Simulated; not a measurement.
# S2KEu, r2SCAN: a self-consistent calculation at fixed positions

Program: an electronic-structure code (development build), plane waves with its own PAW datasets. The cell is a crystal's, with a point defect. It was generated, and needn't be a real material.

## Input

Lengths are in Å, energies in eV and positions fractional. Keys for the starting density, mixing and convergence are left out.

```yaml
crystal:
  lattice:
    - [3.997422, 0.009907, -0.014744]
    - [-1.990131, 3.585888, -0.091367]
    - [-2.02202, 0.98963, 7.23019]
  atoms:
    - { symbol: S, position: [0.485969, 0.495492, 0.498214] }
    - { symbol: K, position: [0.005463, 0.997458, 0.998436] }
    - { symbol: S, position: [0.232074, 0.768663, 0.713211] }
    - { symbol: Eu, position: [0.78944, 0.252422, 0.298238] }
kpoints:
  mp_grid: { grid: [5, 5, 3], shift: [0.5, 0.5, 0.5] }
magnetization:
  spin_polarized: false
scf:
  occupations: { method: fermi_dirac }
  lower_state_search: standard
hamiltonian:
  pseudopotentials: { kind: paw }
  xc: r2scan
basis:
  ecutwfc: 500
```

## Result

- Free energy: -12127.3297 eV per cell, -3031.8324 eV per atom (its zero depends on the PAW datasets)
- Energy extrapolated to zero smearing: -12127.2215 eV per cell
- Valence electrons: 38
- k-points at the start of the run: 38
- Spin: not polarised

Electrons near each atom are the smooth valence density's integral over a sphere (radii in Å: S 1.32, K 1.40, Eu 1.40). The spheres may overlap, only waves up to 11 Å⁻¹ are summed, and the values aren't ionic charges.

| Atom | Electrons |
|---|---|
| S 1 | 5.28 |
| K 2 | 7.92 |
| S 3 | 5.11 |
| Eu 4 | 14.85 |

Long-wave Fourier components of the smooth valence density, as the integral over the cell of the density times exp(-iG·r), in electrons:

| h k l | d, Å | Re | Im |
|---|---|---|---|
| 0 0 1 | 7.247 | -3.16 | -9.00 |
| 0 0 2 | 3.624 | -3.25 | 5.36 |
| 0 1 0 | 3.571 | 2.55 | -7.62 |
| 1 0 0 | 3.436 | 5.30 | 6.54 |
| 1 -1 -1 | 3.430 | 3.05 | -7.83 |
| 1 0 -1 | 3.363 | -5.00 | -0.37 |
| 0 1 1 | 3.351 | -4.51 | 3.40 |
| 1 -1 0 | 3.339 | -4.68 | 1.79 |
| 0 1 -1 | 3.073 | 19.9 | 1.91 |
| 1 -1 -2 | 2.907 | 18.5 | 2.54 |
| 1 0 1 | 2.898 | 17.6 | -3.83 |
| 1 0 -2 | 2.771 | 6.29 | -6.64 |
| 1 -1 1 | 2.747 | 7.93 | 5.26 |
| 0 1 2 | 2.695 | 8.18 | 5.06 |

This state isn't known to be the ground state. Spin polarisation was switched off, and a magnetic state may lie much lower.
